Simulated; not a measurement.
# Ni2Mn4O8, r2SCAN: a self-consistent calculation at fixed positions

Program: an electronic-structure code (development build), plane waves with its own PAW datasets. The cell is a known structure type with other elements put in, at an estimated volume. It was generated, and needn't be a real material.

## Input

Lengths are in Å, energies in eV and positions fractional. Keys for the starting density, mixing and convergence are left out.

```yaml
crystal:
  lattice:
    - [0.0, 3.9829835, 3.9829835]
    - [3.9829835, 0.0, 3.9829835]
    - [3.9829835, 3.9829835, 0.0]
  atoms:
    - { symbol: Ni, position: [0.125, 0.125, 0.125] }
    - { symbol: Ni, position: [0.875, 0.875, 0.875] }
    - { symbol: Mn, position: [0.5, 0.5, 0.5] }
    - { symbol: Mn, position: [0.0, 0.5, 0.5] }
    - { symbol: Mn, position: [0.5, 0.5, 0.0] }
    - { symbol: Mn, position: [0.5, 0.0, 0.5] }
    - { symbol: O, position: [0.2642, 0.2642, 0.2642] }
    - { symbol: O, position: [0.2926, 0.7358, 0.7358] }
    - { symbol: O, position: [0.2642, 0.2642, 0.7074] }
    - { symbol: O, position: [0.7358, 0.2926, 0.7358] }
    - { symbol: O, position: [0.7074, 0.2642, 0.2642] }
    - { symbol: O, position: [0.7358, 0.7358, 0.7358] }
    - { symbol: O, position: [0.2642, 0.7074, 0.2642] }
    - { symbol: O, position: [0.7358, 0.7358, 0.2926] }
kpoints:
  mp_grid: { grid: [4, 4, 4], shift: [0.0, 0.0, 0.0] }
magnetization:
  spin_polarized: false
scf:
  occupations: { method: fermi_dirac, width: 0.0705 }
  lower_state_search: "off"
hamiltonian:
  pseudopotentials: { kind: paw }
  xc: r2scan
basis:
  ecutwfc: 500
```

## Result

- Free energy: -31851.1616 eV per cell, -2275.0830 eV per atom (its zero depends on the PAW datasets)
- Energy extrapolated to zero smearing: -31850.9892 eV per cell
- Valence electrons: 144
- k-points at the start of the run: 8
- Spin: not polarised

Electrons near each atom are the smooth valence density's integral over a sphere (radii in Å: Ni 1.38, Mn 1.40, O 0.95). The spheres may overlap, only waves up to 11 Å⁻¹ are summed, and the values aren't ionic charges.

| Atom | Electrons |
|---|---|
| Ni 1 | 18.03 |
| Ni 2 | 18.03 |
| Mn 3 | 16.28 |
| Mn 4 | 16.28 |
| Mn 5 | 16.28 |
| Mn 6 | 16.28 |
| O 7 | 5.85 |
| O 8 | 5.85 |
| O 9 | 5.85 |
| O 10 | 5.85 |
| O 11 | 5.85 |
| O 12 | 5.85 |
| O 13 | 5.85 |
| O 14 | 5.85 |

Long-wave Fourier components of the smooth valence density, as its integral over the cell times exp(-iG·r), in electrons:

| h k l | d, Å | Re | Im |
|---|---|---|---|
| 0 1 0 | 4.599 | -8.44 | 0.00 |
| 1 0 0 | 4.599 | -8.44 | 0.00 |
| 0 0 1 | 4.599 | -8.44 | 0.00 |
| 1 1 1 | 4.599 | 8.44 | 0.00 |
| 1 -1 0 | 2.816 | 27.3 | 0.00 |
| 0 1 -1 | 2.816 | 27.3 | 0.00 |
| 1 0 -1 | 2.816 | 27.3 | 0.00 |
| 1 2 1 | 2.816 | -27.3 | 0.00 |
| 2 1 1 | 2.816 | -27.3 | 0.00 |
| 1 1 2 | 2.816 | -27.3 | 0.00 |
| 1 2 0 | 2.402 | -33.4 | 0.00 |
| 1 -1 1 | 2.402 | 33.4 | 0.00 |
| 1 -1 -1 | 2.402 | 33.4 | 0.00 |
| 2 1 0 | 2.402 | -33.4 | 0.00 |

This state isn't known to be the ground state.
